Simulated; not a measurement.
# Zn2Mn4O8, LDA: a self-consistent calculation at fixed positions

Program: an electronic-structure code (development build), plane waves with its own PAW datasets. The cell is a slab in vacuum. It was generated, and needn't be a real material.

## Input

Lengths are in Å, energies in eV and positions fractional. Keys for the starting density, mixing and convergence are left out.

```yaml
crystal:
  lattice:
    - [6.080964, 0.0, 0.0]
    - [2.724186, -5.387015, 0.0]
    - [0.0, 0.0, 12.691837]
  atoms:
    - { symbol: Zn, position: [0.641166, 0.857344, 0.263095], spin: 0.0 }
    - { symbol: Zn, position: [0.021305, 0.157361, 0.184359], spin: 0.0 }
    - { symbol: Mn, position: [0.333804, 0.465753, 0.230899], spin: 4.5 }
    - { symbol: Mn, position: [0.569416, 0.611374, 0.019896], spin: 4.5 }
    - { symbol: Mn, position: [0.106804, 0.568284, 0.038691], spin: -4.5 }
    - { symbol: Mn, position: [0.564593, 0.061669, 0.046291], spin: -4.5 }
    - { symbol: O, position: [0.704804, 0.300518, 0.120242], spin: 0.0 }
    - { symbol: O, position: [0.437887, 0.159972, 0.327195], spin: 0.0 }
    - { symbol: O, position: [0.969741, 0.189654, 0.338586], spin: 0.0 }
    - { symbol: O, position: [0.511907, 0.596025, 0.333527], spin: 0.0 }
    - { symbol: O, position: [0.010665, 0.636544, 0.327692], spin: 0.0 }
    - { symbol: O, position: [0.227411, 0.305566, 0.133084], spin: 0.0 }
    - { symbol: O, position: [0.677193, 0.74735, 0.121609], spin: 0.0 }
    - { symbol: O, position: [0.203253, 0.737109, 0.119536], spin: 0.0 }
kpoints:
  mp_grid: { grid: [4, 4, 1], shift: [0.5, 0.0, 0.0] }
magnetization:
  spin_polarized: true
scf:
  occupations: { method: fermi_dirac }
hamiltonian:
  pseudopotentials: { kind: paw }
  xc: lda
basis:
  ecutwfc: 420
```

## Result

- Free energy: -26280.4952 eV per cell, -1877.1782 eV per atom (its zero depends on the PAW datasets)
- Energy extrapolated to zero smearing: -26280.3707 eV per cell
- Valence electrons: 132
- k-points at the start of the run: 8
- Spin: collinear
- Total spin moment of the cell: about -3.9 μB

Electrons near each atom are the smooth valence density's integral over a sphere (radii in Å: Zn 1.40, Mn 1.40, O 0.95). The spheres may overlap, only waves up to 11 Å⁻¹ are summed, and the values aren't ionic charges. The spin moments are the program's own, from other spheres that don't overlap.

| Atom | Electrons | Spin moment, μB |
|---|---|---|
| Zn 1 | 11.66 | -0.02 |
| Zn 2 | 11.63 | -0.01 |
| Mn 3 | 14.70 | 2.60 |
| Mn 4 | 14.45 | 3.23 |
| Mn 5 | 15.01 | -2.91 |
| Mn 6 | 14.16 | -3.52 |
| O 7 | 5.56 | 0.01 |
| O 8 | 5.41 | -0.31 |
| O 9 | 5.19 | -1.12 |
| O 10 | 5.28 | -0.61 |
| O 11 | 5.27 | -0.69 |
| O 12 | 5.74 | -0.07 |
| O 13 | 5.70 | 0.02 |
| O 14 | 5.65 | -0.05 |

Long-wave Fourier components of the smooth valence density, as the integral over the cell of the density times exp(-iG·r), in electrons:

| h k l | d, Å | Re | Im |
|---|---|---|---|
| 0 0 1 | 12.692 | 52.9 | -83.5 |
| 0 0 2 | 6.346 | -5.85 | -29.7 |
| 1 0 0 | 5.427 | -17.7 | -3.51 |
| 0 1 0 | 5.387 | -17.5 | 3.62 |
| 1 1 0 | 5.161 | -11.5 | 11.7 |
| 1 0 1 | 4.990 | -16.2 | 7.10 |
| 1 0 -1 | 4.990 | -5.18 | -6.47 |
| 0 1 1 | 4.959 | -14.3 | 13.5 |
| 0 1 -1 | 4.959 | -7.15 | -0.70 |
| 1 1 1 | 4.781 | 2.27 | 13.0 |
| 1 1 -1 | 4.781 | -12.5 | 0.56 |
| 0 0 3 | 4.231 | 23.2 | -12.6 |
| 1 0 2 | 4.124 | -9.98 | 6.71 |
| 1 0 -2 | 4.124 | -2.30 | 7.44 |

This state isn't known to be the ground state.
